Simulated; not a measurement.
# NbSn3, PBE: a self-consistent calculation at fixed positions

Program: an electronic-structure code (development build), plane waves with its own PAW datasets. The cell is a known structure type with other elements put in, then strained and with its atoms displaced. It was generated, and needn't be a real material.

## Input

Lengths are in Å, energies in eV and positions fractional. Keys for the starting density, mixing and convergence are left out.

```yaml
crystal:
  lattice:
    - [0.067845, 4.138936, 0.034587]
    - [4.111531, 0.067845, 0.07044]
    - [2.008147, 2.063353, -4.751128]
  atoms:
    - { symbol: Nb, position: [0.999475, 0.017831, 0.965303] }
    - { symbol: Sn, position: [0.4368, 0.437188, 0.998077] }
    - { symbol: Sn, position: [0.238559, 0.717361, 0.512702] }
    - { symbol: Sn, position: [0.739443, 0.257661, 0.483247] }
kpoints:
  mp_grid: { grid: [5, 5, 4], shift: [0.0, 0.0, 0.5] }
magnetization:
  spin_polarized: false
scf:
  occupations: { method: fermi_dirac, width: 0.0466 }
  lower_state_search: "off"
hamiltonian:
  pseudopotentials: { kind: paw }
  xc: pbe
basis:
  ecutwfc: 420
```

## Result

- Free energy: -22622.8088 eV per cell, -5655.7022 eV per atom (its zero depends on the PAW datasets)
- Energy extrapolated to zero smearing: -22622.7941 eV per cell
- Valence electrons: 55
- k-points at the start of the run: 50
- Spin: not polarised

Electrons near each atom are the smooth valence density's integral over a sphere (radii in Å: Nb 1.40, Sn 1.40). The spheres may overlap, only waves up to 11 Å⁻¹ are summed, and the values aren't ionic charges.

| Atom | Electrons |
|---|---|
| Nb 1 | 11.36 |
| Sn 2 | 12.52 |
| Sn 3 | 12.46 |
| Sn 4 | 12.44 |

Long-wave Fourier components of the smooth valence density, as its integral over the cell times exp(-iG·r), in electrons:

| h k l | d, Å | Re | Im |
|---|---|---|---|
| 0 0 1 | 4.801 | -1.25 | 2.01 |
| 0 1 0 | 3.824 | -2.99 | -4.95 |
| 1 0 0 | 3.821 | -0.42 | -3.78 |
| 1 0 1 | 3.778 | 1.09 | -1.86 |
| 0 1 1 | 3.732 | 0.16 | -2.89 |
| 1 1 1 | 2.963 | -3.72 | 3.89 |
| 1 -1 0 | 2.869 | -1.37 | 0.92 |
| 0 1 -1 | 2.567 | 1.73 | -4.30 |
| 1 1 0 | 2.563 | 24.2 | 6.37 |
| 1 0 -1 | 2.551 | -2.48 | -3.94 |
| 1 0 2 | 2.512 | -3.92 | -0.79 |
| 0 1 2 | 2.485 | -0.43 | -1.03 |
| 1 1 2 | 2.482 | 23.0 | 8.94 |
| 1 -1 1 | 2.476 | 24.9 | 1.90 |

This state isn't known to be the ground state.
